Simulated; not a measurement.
# Cs2FeF6Na, LDA: a self-consistent calculation at fixed positions

Program: an electronic-structure code (development build), plane waves with its own PAW datasets. The cell is strained, with displaced atoms. It was generated, and needn't be a real material.

## Input

Lengths are in Å, energies in eV and positions fractional. Keys for the starting density, mixing and convergence are left out.

```yaml
crystal:
  lattice:
    - [-0.002414, 4.284599, 4.282397]
    - [4.278699, -0.001332, 4.281315]
    - [4.278181, 4.282999, -0.000814]
  atoms:
    - { symbol: Cs, position: [0.252433, 0.243501, 0.257103] }
    - { symbol: Cs, position: [0.742033, 0.746753, 0.762458] }
    - { symbol: Fe, position: [0.995897, 0.000616, 0.007157] }
    - { symbol: F, position: [0.775327, 0.225013, 0.225277] }
    - { symbol: F, position: [0.220744, 0.779994, 0.221894] }
    - { symbol: F, position: [0.222796, 0.768223, 0.781325] }
    - { symbol: F, position: [0.781752, 0.212615, 0.778385] }
    - { symbol: F, position: [0.216505, 0.226169, 0.771176] }
    - { symbol: F, position: [0.782055, 0.777931, 0.215604] }
    - { symbol: Na, position: [0.491159, 0.513113, 0.503271] }
kpoints:
  mp_grid: { grid: [4, 4, 4], shift: [0.0, 0.0, 0.0] }
magnetization:
  spin_polarized: false
scf:
  occupations: { method: fermi_dirac }
  lower_state_search: "off"
hamiltonian:
  pseudopotentials: { kind: paw }
  xc: lda
basis:
  ecutwfc: 420
```

## Result

- Free energy: -21667.4327 eV per cell, -2166.7433 eV per atom (its zero depends on the PAW datasets)
- Energy extrapolated to zero smearing: -21667.2990 eV per cell
- Valence electrons: 85
- k-points at the start of the run: 36
- Spin: not polarised

Electrons near each atom are the smooth valence density's integral over a sphere (radii in Å: Cs 1.40, Fe 1.40, F 0.96, Na 1.40). The spheres may overlap, only waves up to 11 Å⁻¹ are summed, and the values aren't ionic charges.

| Atom | Electrons |
|---|---|
| Cs 1 | 6.71 |
| Cs 2 | 6.72 |
| Fe 3 | 16.69 |
| F 4 | 6.67 |
| F 5 | 6.68 |
| F 6 | 6.67 |
| F 7 | 6.67 |
| F 8 | 6.67 |
| F 9 | 6.68 |
| Na 10 | 8.31 |

Long-wave Fourier components of the smooth valence density, as the integral over the cell of the density times exp(-iG·r), in electrons:

| h k l | d, Å | Re | Im |
|---|---|---|---|
| 1 0 0 | 4.947 | 12.8 | -0.10 |
| 0 1 0 | 4.945 | 12.7 | 0.66 |
| 0 0 1 | 4.944 | 12.9 | -0.39 |
| 1 1 1 | 4.943 | 12.4 | 0.18 |
| 1 0 1 | 4.285 | 23.7 | 0.95 |
| 1 1 0 | 4.282 | 23.8 | 0.23 |
| 0 1 1 | 4.280 | 23.4 | -0.47 |
| 1 -1 0 | 3.029 | 14.3 | 1.85 |
| 2 1 1 | 3.029 | 14.6 | -0.20 |
| 0 1 -1 | 3.029 | 14.4 | 1.39 |
| 1 0 -1 | 3.028 | 14.4 | 1.82 |
| 1 1 2 | 3.027 | 14.1 | -0.85 |
| 1 2 1 | 3.026 | 14.0 | -1.16 |
| 2 0 1 | 2.584 | 2.83 | -0.31 |

This state isn't known to be the ground state. Spin polarisation was switched off, and a magnetic state may lie much lower.
